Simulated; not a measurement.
# Tl2S4In2, a composed functional: a self-consistent calculation at fixed positions

Program: an electronic-structure code (development build), plane waves with its own PAW datasets. The cell is a slab in vacuum. It was generated, and needn't be a real material.

## Input

Lengths are in Å, energies in eV and positions fractional. Keys for the starting density, mixing and convergence are left out.

```yaml
crystal:
  lattice:
    - [14.468398, 0.0, 0.0]
    - [0.044808, -3.694999, 0.0]
    - [0.0, 0.0, 19.43319655]
  atoms:
    - { symbol: Tl, position: [0.474526, 0.268974, 0.56260413] }
    - { symbol: S, position: [0.345198, 0.69098, 0.50460043] }
    - { symbol: S, position: [0.671033, 0.812141, 0.49509095] }
    - { symbol: S, position: [0.161575, 0.33361, 0.54116021] }
    - { symbol: S, position: [0.810808, 0.256336, 0.55859862] }
    - { symbol: Tl, position: [0.987433, 0.737736, 0.48476397] }
    - { symbol: In, position: [0.258955, 0.165846, 0.43739588] }
    - { symbol: In, position: [0.73972, 0.195475, 0.44084587] }
kpoints:
  mp_grid: { grid: [2, 5, 1], shift: [0.5, 0.5, 0.0] }
magnetization:
  spin_polarized: false
scf:
  occupations: { method: gaussian, width: 0.0566 }
  lower_state_search: "off"
hamiltonian:
  pseudopotentials: { kind: paw }
  xc: { exchange: rpw86, correlation: lda }
efield:
  axis: 3
  dipole_correction: true
  amplitude: -0.227
basis:
  ecutwfc: 420
```

## Result

- Free energy: -38379.7605 eV per cell, -4797.4701 eV per atom (its zero depends on the PAW datasets)
- Energy extrapolated to zero smearing: -38379.7443 eV per cell
- Valence electrons: 76
- k-points at the start of the run: 5
- Spin: not polarised

Electrons near each atom are the smooth valence density's integral over a sphere (radii in Å: Tl 1.40, S 1.32, In 1.40). The spheres may overlap, only waves up to 11 Å⁻¹ are summed, and the values aren't ionic charges.

| Atom | Electrons |
|---|---|
| Tl 1 | 11.17 |
| S 2 | 5.33 |
| S 3 | 5.55 |
| S 4 | 5.07 |
| S 5 | 5.05 |
| Tl 6 | 11.12 |
| In 7 | 11.41 |
| In 8 | 11.81 |

Long-wave Fourier components of the smooth valence density, as the integral over the cell of the density times exp(-iG·r), in electrons:

| h k l | d, Å | Re | Im |
|---|---|---|---|
| 0 0 1 | 19.433 | -71.1 | -2.09 |
| 1 0 0 | 14.467 | -2.16 | -0.28 |
| 1 0 1 | 11.605 | 1.60 | -3.42 |
| 1 0 -1 | 11.605 | 1.24 | 3.87 |
| 0 0 2 | 9.717 | 58.0 | 3.88 |
| 1 0 2 | 8.066 | 0.04 | 6.43 |
| 1 0 -2 | 8.066 | 1.12 | -6.61 |
| 2 0 0 | 7.234 | -12.0 | 4.56 |
| 2 0 1 | 6.779 | 9.07 | 5.31 |
| 2 0 -1 | 6.779 | 12.2 | -13.6 |
| 0 0 3 | 6.478 | -40.0 | -5.21 |
| 1 0 3 | 5.912 | -2.07 | -8.23 |
| 1 0 -3 | 5.912 | -4.35 | 8.03 |
| 2 0 2 | 5.802 | -4.33 | -13.6 |

This state isn't known to be the ground state.
